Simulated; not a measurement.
# O7Mg2P2, revPBE: a self-consistent calculation at fixed positions

Program: an electronic-structure code (development build), plane waves with its own PAW datasets. The cell is disordered. It was generated, and needn't be a real material.

## Input

Lengths are in Å, energies in eV and positions fractional. Keys for the starting density, mixing and convergence are left out.

```yaml
crystal:
  lattice:
    - [4.935714, -0.60102, -0.899254]
    - [0.076772, 4.931838, 0.579611]
    - [-0.495948, 0.212119, 4.977653]
  atoms:
    - { symbol: O, position: [0.354042, 0.859331, 0.232936] }
    - { symbol: O, position: [0.260835, 0.698888, 0.82152] }
    - { symbol: O, position: [0.764567, 0.099994, 0.933599] }
    - { symbol: O, position: [0.459214, 0.181747, 0.032422] }
    - { symbol: O, position: [0.505282, 0.967226, 0.631771] }
    - { symbol: Mg, position: [0.216096, 0.3267, 0.56431] }
    - { symbol: Mg, position: [0.779862, 0.55184, 0.706593] }
    - { symbol: P, position: [0.607328, 0.579354, 0.154889] }
    - { symbol: P, position: [0.778052, 0.00717, 0.364261] }
    - { symbol: O, position: [0.055975, 0.941638, 0.895269] }
    - { symbol: O, position: [0.03638, 0.630042, 0.15881] }
kpoints:
  mp_grid: { grid: [4, 4, 4], shift: [0.5, 0.5, 0.0] }
magnetization:
  spin_polarized: false
scf:
  occupations: { method: fermi_dirac, width: 0.1326 }
  lower_state_search: "off"
hamiltonian:
  pseudopotentials: { kind: paw }
  xc: revpbe
basis:
  ecutwfc: 420
```

## Result

- Free energy: -9325.7638 eV per cell, -847.7967 eV per atom (its zero depends on the PAW datasets)
- Energy extrapolated to zero smearing: -9325.5950 eV per cell
- Valence electrons: 72
- k-points at the start of the run: 32
- Spin: not polarised

Electrons near each atom are the smooth valence density's integral over a sphere (radii in Å: O 0.95, Mg 1.40, P 1.39). The spheres may overlap, only waves up to 11 Å⁻¹ are summed, and the values aren't ionic charges.

| Atom | Electrons |
|---|---|
| O 1 | 5.42 |
| O 2 | 5.47 |
| O 3 | 5.43 |
| O 4 | 5.49 |
| O 5 | 5.39 |
| Mg 6 | 8.85 |
| Mg 7 | 8.99 |
| P 8 | 4.46 |
| P 9 | 4.50 |
| O 10 | 5.39 |
| O 11 | 5.47 |

Long-wave Fourier components of the smooth valence density, as its integral over the cell times exp(-iG·r), in electrons:

| h k l | d, Å | Re | Im |
|---|---|---|---|
| 0 1 0 | 4.888 | 3.21 | 4.80 |
| 1 0 0 | 4.835 | -1.90 | -3.17 |
| 0 0 1 | 4.769 | 6.09 | 9.47 |
| 1 0 -1 | 3.959 | 4.26 | 0.41 |
| 0 1 1 | 3.655 | 8.21 | 1.74 |
| 1 -1 0 | 3.592 | -8.04 | -4.47 |
| 1 -1 -1 | 3.380 | -7.07 | -11.8 |
| 1 1 0 | 3.301 | -6.17 | 2.60 |
| 0 1 -1 | 3.214 | 4.29 | 6.35 |
| 1 0 1 | 3.019 | -1.56 | 4.38 |
| 1 1 -1 | 2.842 | 10.8 | 7.71 |
| 1 1 1 | 2.602 | 15.8 | 5.79 |
| 1 -1 1 | 2.537 | -4.96 | -3.24 |
| 0 2 0 | 2.444 | 3.59 | -4.28 |

This state isn't known to be the ground state.
